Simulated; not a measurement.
# O4Re2Fe2, PBE +U: a self-consistent calculation at fixed positions

Program: an electronic-structure code (development build), plane waves with its own PAW datasets. The cell is a known structure type with other elements put in, at an estimated volume. It was generated, and needn't be a real material.

## Input

Lengths are in Å, energies in eV and positions fractional. Keys for the starting density, mixing and convergence are left out.

```yaml
crystal:
  lattice:
    - [3.04074762, 0.0, 0.0]
    - [-1.52037381, 2.63336754, 0.0]
    - [0.0, 0.0, 11.47068259]
  atoms:
    - { symbol: O, position: [0.3333, 0.6667, 0.0892] }
    - { symbol: O, position: [0.6666, 0.3333, 0.5892] }
    - { symbol: O, position: [0.3333, 0.6667, 0.4108] }
    - { symbol: O, position: [0.6667, 0.3334, 0.9108] }
    - { symbol: Re, position: [0.3333, 0.6667, 0.25] }
    - { symbol: Re, position: [0.6666, 0.3333, 0.75] }
    - { symbol: Fe, position: [0.0, 0.0, 0.0] }
    - { symbol: Fe, position: [0.0, 0.0, 0.5] }
kpoints:
  mp_grid: { grid: [7, 7, 2], shift: [0.0, 0.0, 0.5] }
magnetization:
  spin_polarized: true
scf:
  occupations: { method: cold, width: 0.0513 }
hamiltonian:
  pseudopotentials: { kind: paw }
  xc: pbe
  hubbard:
    projectors: all-electron-ortho-atomic
    sites:
      - { species: Re, l: d, u_eff: 2.28 }
      - { species: O, l: p, u_eff: 0.0 }
    v: [{ species: [Re, O], l: [d, p], v: 0.23, r_cut: 2.213 }]
basis:
  ecutwfc: 420
```

## Result

- Free energy: -32957.2137 eV per cell, -4119.6517 eV per atom (its zero depends on the PAW datasets)
- Energy extrapolated to zero smearing: -32957.2132 eV per cell
- Valence electrons: 86
- k-points at the start of the run: 49
- Spin: collinear
- Total spin moment of the cell: about 5.6 μB

Electrons near each atom are the smooth valence density's integral over a sphere (radii in Å: O 0.95, Re 1.40, Fe 1.40). The spheres may overlap, only waves up to 11 Å⁻¹ are summed, and the values aren't ionic charges. The spin moments are the program's own, from other spheres that don't overlap.

| Atom | Electrons | Spin moment, μB |
|---|---|---|
| O 1 | 5.85 | 0.12 |
| O 2 | 5.85 | 0.12 |
| O 3 | 5.85 | 0.12 |
| O 4 | 5.85 | 0.12 |
| Re 5 | 14.06 | -0.49 |
| Re 6 | 14.06 | -0.49 |
| Fe 7 | 15.94 | 3.32 |
| Fe 8 | 15.94 | 3.32 |

Long-wave Fourier components of the smooth valence density, as its integral over the cell times exp(-iG·r), in electrons:

| h k l | d, Å | Re | Im |
|---|---|---|---|
| 0 0 2 | 5.735 | 13.1 | 0.00 |
| 0 0 4 | 2.868 | 27.4 | 0.00 |
| 0 1 0 | 2.633 | 5.93 | 0.00 |
| 1 0 0 | 2.633 | 5.92 | 0.00 |
| 1 -1 0 | 2.633 | 5.92 | 0.00 |
| 0 1 1 | 2.567 | 18.9 | 0.00 |
| 0 1 -1 | 2.567 | -18.9 | 0.00 |
| 1 0 1 | 2.567 | -18.8 | 0.00 |
| 1 0 -1 | 2.567 | 18.9 | 0.01 |
| 1 -1 1 | 2.567 | 18.9 | 0.01 |
| 1 -1 -1 | 2.567 | -18.9 | -0.01 |
| 0 1 2 | 2.393 | 22.4 | 0.00 |
| 0 1 -2 | 2.393 | 22.4 | 0.00 |
| 1 0 2 | 2.393 | 22.4 | 0.00 |

This state isn't known to be the ground state.
